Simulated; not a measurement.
# Fe10Si6, a composed functional: a self-consistent calculation at fixed positions

Program: an electronic-structure code (development build), plane waves with its own PAW datasets. The cell is strained, with displaced atoms. It was generated, and needn't be a real material.

## Input

Lengths are in Å, energies in eV and positions fractional. Keys for the starting density, mixing and convergence are left out.

```yaml
crystal:
  lattice:
    - [6.542508, -0.032566, 0.009213]
    - [-3.299457, 5.711706, 0.023539]
    - [0.006433, 0.022695, 4.590803]
  atoms:
    - { symbol: Fe, position: [0.335063, 0.628675, 0.981875] }
    - { symbol: Fe, position: [0.649212, 0.306722, 0.46798] }
    - { symbol: Fe, position: [0.677146, 0.396085, 0.995261] }
    - { symbol: Fe, position: [0.264176, 0.607631, 0.477876] }
    - { symbol: Fe, position: [0.231453, 0.013909, 0.271625] }
    - { symbol: Fe, position: [0.233665, 0.18886, 0.732338] }
    - { symbol: Fe, position: [0.967777, 0.173025, 0.241136] }
    - { symbol: Fe, position: [0.777472, 0.032614, 0.74458] }
    - { symbol: Fe, position: [0.764675, 0.812976, 0.243915] }
    - { symbol: Fe, position: [0.969089, 0.78963, 0.756059] }
    - { symbol: Si, position: [0.533047, 0.001486, 0.231296] }
    - { symbol: Si, position: [0.545485, 0.555805, 0.756783] }
    - { symbol: Si, position: [0.019696, 0.646407, 0.209346] }
    - { symbol: Si, position: [0.38362, 0.965315, 0.71122] }
    - { symbol: Si, position: [0.435032, 0.428953, 0.258467] }
    - { symbol: Si, position: [0.009077, 0.388526, 0.749307] }
kpoints:
  mp_grid: { grid: [3, 3, 4], shift: [0.0, 0.5, 0.5] }
magnetization:
  spin_polarized: false
scf:
  occupations: { method: gaussian, width: 0.1128 }
  lower_state_search: "off"
hamiltonian:
  pseudopotentials: { kind: paw }
  xc: { exchange: { rpw86: 0.7, slater: 0.3 }, correlation: pbe }
basis:
  ecutwfc: 420
```

## Result

- Free energy: -48505.4139 eV per cell, -3031.5884 eV per atom (its zero depends on the PAW datasets)
- Energy extrapolated to zero smearing: -48505.3390 eV per cell
- Valence electrons: 184
- k-points at the start of the run: 18
- Spin: not polarised

Electrons near each atom are the smooth valence density's integral over a sphere (radii in Å: Fe 1.40, Si 1.40). The spheres may overlap, only waves up to 11 Å⁻¹ are summed, and the values aren't ionic charges.

| Atom | Electrons |
|---|---|
| Fe 1 | 17.07 |
| Fe 2 | 16.79 |
| Fe 3 | 16.95 |
| Fe 4 | 17.00 |
| Fe 5 | 16.70 |
| Fe 6 | 16.38 |
| Fe 7 | 16.16 |
| Fe 8 | 16.23 |
| Fe 9 | 16.32 |
| Fe 10 | 16.11 |
| Si 11 | 4.62 |
| Si 12 | 5.04 |
| Si 13 | 4.35 |
| Si 14 | 4.35 |
| Si 15 | 4.80 |
| Si 16 | 4.70 |

Long-wave Fourier components of the smooth valence density, as its integral over the cell times exp(-iG·r), in electrons:

| h k l | d, Å | Re | Im |
|---|---|---|---|
| 1 -1 0 | 5.698 | 14.0 | 0.27 |
| 0 1 0 | 5.695 | 8.45 | -5.12 |
| 1 0 0 | 5.649 | 7.12 | 1.19 |
| 0 0 1 | 4.591 | -1.44 | -2.57 |
| 0 1 1 | 3.591 | -7.15 | 4.82 |
| 1 -1 -1 | 3.579 | 4.23 | 0.51 |
| 1 0 1 | 3.575 | -0.62 | 8.82 |
| 1 -1 1 | 3.570 | 9.76 | 2.61 |
| 0 1 -1 | 3.557 | -7.13 | 9.83 |
| 1 0 -1 | 3.550 | -3.86 | 4.65 |
| 1 -2 0 | 3.298 | 35.7 | -3.15 |
| 2 -1 0 | 3.271 | 23.1 | 7.38 |
| 1 1 0 | 3.270 | 32.6 | 11.1 |
| 2 -2 0 | 2.849 | -44.7 | -8.69 |

This state isn't known to be the ground state.
